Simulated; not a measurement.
# Eu4As4Mn4F4, PBE: a self-consistent calculation at fixed positions

Program: an electronic-structure code (development build), plane waves with its own PAW datasets. The cell is disordered. It was generated, and needn't be a real material.

## Input

Lengths are in Å, energies in eV and positions fractional. Keys for the starting density, mixing and convergence are left out.

```yaml
crystal:
  lattice:
    - [5.856917, 0.60517, -0.687817]
    - [-0.508304, 8.286758, -0.426435]
    - [-1.39342, 0.860252, 6.837476]
  atoms:
    - { symbol: Eu, position: [0.86557, 0.42463, 0.291362] }
    - { symbol: Eu, position: [0.182707, 0.227106, 0.745276] }
    - { symbol: Eu, position: [0.729191, 0.954075, 0.223784] }
    - { symbol: Eu, position: [0.923244, 0.828276, 0.733511] }
    - { symbol: As, position: [0.625056, 0.61165, 0.903675] }
    - { symbol: As, position: [0.414091, 0.253666, 0.20413] }
    - { symbol: As, position: [0.384755, 0.713506, 0.284042] }
    - { symbol: As, position: [0.419507, 0.877364, 0.737714] }
    - { symbol: Mn, position: [0.229353, 0.52852, 0.992648] }
    - { symbol: Mn, position: [0.496614, 0.404441, 0.529083] }
    - { symbol: Mn, position: [0.184054, 0.99578, 0.110331] }
    - { symbol: Mn, position: [0.712811, 0.153043, 0.821368] }
    - { symbol: F, position: [0.440804, 0.993153, 0.437934] }
    - { symbol: F, position: [0.042719, 0.273667, 0.053582] }
    - { symbol: F, position: [0.694899, 0.620998, 0.509853] }
    - { symbol: F, position: [0.204792, 0.746297, 0.500557] }
kpoints:
  mp_grid: { grid: [3, 2, 3], shift: [0.5, 0.0, 0.0] }
magnetization:
  spin_polarized: false
scf:
  occupations: { method: fermi_dirac }
  lower_state_search: "off"
hamiltonian:
  pseudopotentials: { kind: paw }
  xc: pbe
basis:
  ecutwfc: 420
```

## Result

- Free energy: -73285.4250 eV per cell, -4580.3391 eV per atom (its zero depends on the PAW datasets)
- Energy extrapolated to zero smearing: -73283.5717 eV per cell
- Valence electrons: 216
- k-points at the start of the run: 10
- Spin: not polarised

Electrons near each atom are the smooth valence density's integral over a sphere (radii in Å: Eu 1.40, As 1.40, Mn 1.40, F 0.96). The spheres may overlap, only waves up to 11 Å⁻¹ are summed, and the values aren't ionic charges.

| Atom | Electrons |
|---|---|
| Eu 1 | 14.71 |
| Eu 2 | 14.78 |
| Eu 3 | 14.75 |
| Eu 4 | 14.77 |
| As 5 | 13.96 |
| As 6 | 14.07 |
| As 7 | 13.95 |
| As 8 | 13.96 |
| Mn 9 | 14.13 |
| Mn 10 | 14.09 |
| Mn 11 | 14.23 |
| Mn 12 | 14.06 |
| F 13 | 6.65 |
| F 14 | 6.68 |
| F 15 | 6.69 |
| F 16 | 6.67 |

Long-wave Fourier components of the smooth valence density, as its integral over the cell times exp(-iG·r), in electrons:

| h k l | d, Å | Re | Im |
|---|---|---|---|
| 0 1 0 | 8.260 | 3.79 | 2.44 |
| 0 0 1 | 6.680 | 11.6 | -1.82 |
| 1 0 0 | 5.646 | -26.1 | -11.5 |
| 0 1 1 | 5.477 | -0.24 | -2.98 |
| 1 0 -1 | 5.144 | 22.2 | -14.3 |
| 0 1 -1 | 4.951 | 10.7 | -17.5 |
| 1 1 0 | 4.835 | 2.18 | -9.27 |
| 1 -1 0 | 4.505 | 8.07 | 4.47 |
| 1 -1 -1 | 4.386 | 7.22 | 4.19 |
| 1 1 -1 | 4.347 | -0.21 | 1.15 |
| 0 2 0 | 4.130 | -2.96 | 10.7 |
| 1 0 1 | 3.786 | 10.4 | -2.68 |
| 0 2 1 | 3.687 | 19.4 | -43.4 |
| 1 1 1 | 3.593 | -8.05 | 0.25 |

This state isn't known to be the ground state.
